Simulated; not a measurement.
# Rh4P2, a composed functional: a self-consistent calculation at fixed positions

Program: an electronic-structure code (development build), plane waves with its own PAW datasets. The cell is strained, with displaced atoms. It was generated, and needn't be a real material.

## Input

Lengths are in Å, energies in eV and positions fractional. Keys for the starting density, mixing and convergence are left out.

```yaml
crystal:
  lattice:
    - [-2.62465, 5.255079, 2.80334]
    - [2.620019, 0.028184, 2.742341]
    - [2.752446, 2.743559, -0.104243]
  atoms:
    - { symbol: Rh, position: [0.147723, 0.410265, 0.227268] }
    - { symbol: Rh, position: [0.631722, 0.88356, 0.251569] }
    - { symbol: Rh, position: [0.363345, 0.161921, 0.699994] }
    - { symbol: Rh, position: [0.842925, 0.560468, 0.776837] }
    - { symbol: P, position: [0.017179, 0.024587, 0.987332] }
    - { symbol: P, position: [0.510839, 0.498229, 0.986191] }
kpoints:
  mp_grid: { grid: [3, 5, 6], shift: [0.0, 0.0, 0.5] }
magnetization:
  spin_polarized: false
scf:
  occupations: { method: cold, width: 0.1053 }
  lower_state_search: "off"
hamiltonian:
  pseudopotentials: { kind: paw }
  xc: { exchange: { slater: 0.9, b88: 0.1 }, correlation: pbe }
basis:
  ecutwfc: 420
```

## Result

- Free energy: -26425.5952 eV per cell, -4404.2659 eV per atom (its zero depends on the PAW datasets)
- Energy extrapolated to zero smearing: -26425.5930 eV per cell
- Valence electrons: 78
- k-points at the start of the run: 45
- Spin: not polarised

Electrons near each atom are the smooth valence density's integral over a sphere (radii in Å: Rh 1.40, P 1.39). The spheres may overlap, only waves up to 11 Å⁻¹ are summed, and the values aren't ionic charges.

| Atom | Electrons |
|---|---|
| Rh 1 | 16.79 |
| Rh 2 | 16.78 |
| Rh 3 | 16.85 |
| Rh 4 | 16.90 |
| P 5 | 5.67 |
| P 6 | 6.07 |

Long-wave Fourier components of the smooth valence density, as the integral over the cell of the density times exp(-iG·r), in electrons:

| h k l | d, Å | Re | Im |
|---|---|---|---|
| 1 0 0 | 6.226 | -2.74 | 0.05 |
| 1 0 1 | 3.321 | 2.64 | 2.91 |
| 0 1 0 | 3.319 | -5.88 | -4.39 |
| 0 0 1 | 3.275 | 4.00 | -0.26 |
| 0 1 1 | 3.242 | 1.54 | -1.29 |
| 1 1 1 | 3.117 | 13.6 | 0.56 |
| 2 0 0 | 3.113 | -6.44 | -1.18 |
| 1 -1 0 | 3.068 | 3.59 | 0.63 |
| 1 1 0 | 2.807 | -34.6 | -0.12 |
| 1 -1 -1 | 2.683 | -35.8 | 0.53 |
| 2 0 1 | 2.675 | -34.3 | -4.54 |
| 1 0 -1 | 2.605 | 5.10 | 2.28 |
| 2 1 1 | 2.482 | 2.15 | 1.51 |
| 2 -1 0 | 2.402 | -1.65 | -2.81 |

This state isn't known to be the ground state.
